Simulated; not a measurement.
# Rh4O7NiZn2, r2SCAN: a self-consistent calculation at fixed positions

Program: an electronic-structure code (development build), plane waves with its own PAW datasets. The cell is a crystal's, with a point defect. It was generated, and needn't be a real material.

## Input

Lengths are in Å, energies in eV and positions fractional. Keys for the starting density, mixing and convergence are left out.

```yaml
crystal:
  lattice:
    - [-0.007386, 4.34694, 4.287856]
    - [4.380438, -0.005926, 4.286397]
    - [4.338611, 4.303654, 0.035901]
  atoms:
    - { symbol: Rh, position: [0.582645, 0.642878, 0.612088] }
    - { symbol: Rh, position: [0.119655, 0.703263, 0.539558] }
    - { symbol: Rh, position: [0.630533, 0.63574, 0.16261] }
    - { symbol: Rh, position: [0.617645, 0.122449, 0.625639] }
    - { symbol: O, position: [0.400978, 0.369669, 0.377596] }
    - { symbol: O, position: [0.37063, 0.859302, 0.90771] }
    - { symbol: O, position: [0.348491, 0.389771, 0.896765] }
    - { symbol: O, position: [0.868812, 0.400113, 0.915023] }
    - { symbol: O, position: [0.862219, 0.402241, 0.388427] }
    - { symbol: Ni, position: [0.895541, 0.881541, 0.834487] }
    - { symbol: O, position: [0.360249, 0.879481, 0.345362] }
    - { symbol: O, position: [0.799108, 0.859256, 0.448269] }
    - { symbol: Zn, position: [0.955146, 0.030081, 0.996138] }
    - { symbol: Zn, position: [0.219858, 0.270817, 0.225804] }
kpoints:
  mp_grid: { grid: [4, 4, 4], shift: [0.5, 0.0, 0.5] }
magnetization:
  spin_polarized: false
scf:
  occupations: { method: fermi_dirac, width: 0.0327 }
  lower_state_search: "off"
hamiltonian:
  pseudopotentials: { kind: paw }
  xc: r2scan
basis:
  ecutwfc: 500
```

## Result

- Free energy: -42122.4115 eV per cell, -3008.7437 eV per atom (its zero depends on the PAW datasets)
- Energy extrapolated to zero smearing: -42122.4066 eV per cell
- Valence electrons: 152
- k-points at the start of the run: 32
- Spin: not polarised

Electrons near each atom are the smooth valence density's integral over a sphere (radii in Å: Rh 1.40, O 0.95, Ni 1.38, Zn 1.40). The spheres may overlap, only waves up to 11 Å⁻¹ are summed, and the values aren't ionic charges.

| Atom | Electrons |
|---|---|
| Rh 1 | 16.50 |
| Rh 2 | 16.94 |
| Rh 3 | 16.78 |
| Rh 4 | 16.57 |
| O 5 | 5.65 |
| O 6 | 5.55 |
| O 7 | 5.78 |
| O 8 | 5.59 |
| O 9 | 5.75 |
| Ni 10 | 18.99 |
| O 11 | 5.87 |
| O 12 | 5.80 |
| Zn 13 | 12.16 |
| Zn 14 | 12.75 |

Long-wave Fourier components of the smooth valence density, as its integral over the cell times exp(-iG·r), in electrons:

| h k l | d, Å | Re | Im |
|---|---|---|---|
| 1 0 0 | 5.008 | -3.26 | 17.4 |
| 0 1 0 | 5.005 | 2.63 | 22.3 |
| 1 1 1 | 4.997 | -26.2 | 0.79 |
| 0 0 1 | 4.941 | -9.29 | 10.2 |
| 0 1 1 | 4.363 | -1.93 | 8.48 |
| 1 0 1 | 4.328 | -0.50 | 7.94 |
| 1 1 0 | 4.269 | 5.61 | 8.68 |
| 1 -1 0 | 3.090 | 25.5 | 3.73 |
| 1 2 1 | 3.064 | 6.13 | -10.7 |
| 1 1 2 | 3.055 | 6.88 | 8.88 |
| 2 1 1 | 3.053 | 5.60 | 2.94 |
| 1 0 -1 | 3.039 | 28.1 | -3.67 |
| 0 1 -1 | 3.026 | 20.3 | -22.3 |
| 0 2 1 | 2.636 | 16.1 | 22.4 |

This state isn't known to be the ground state.
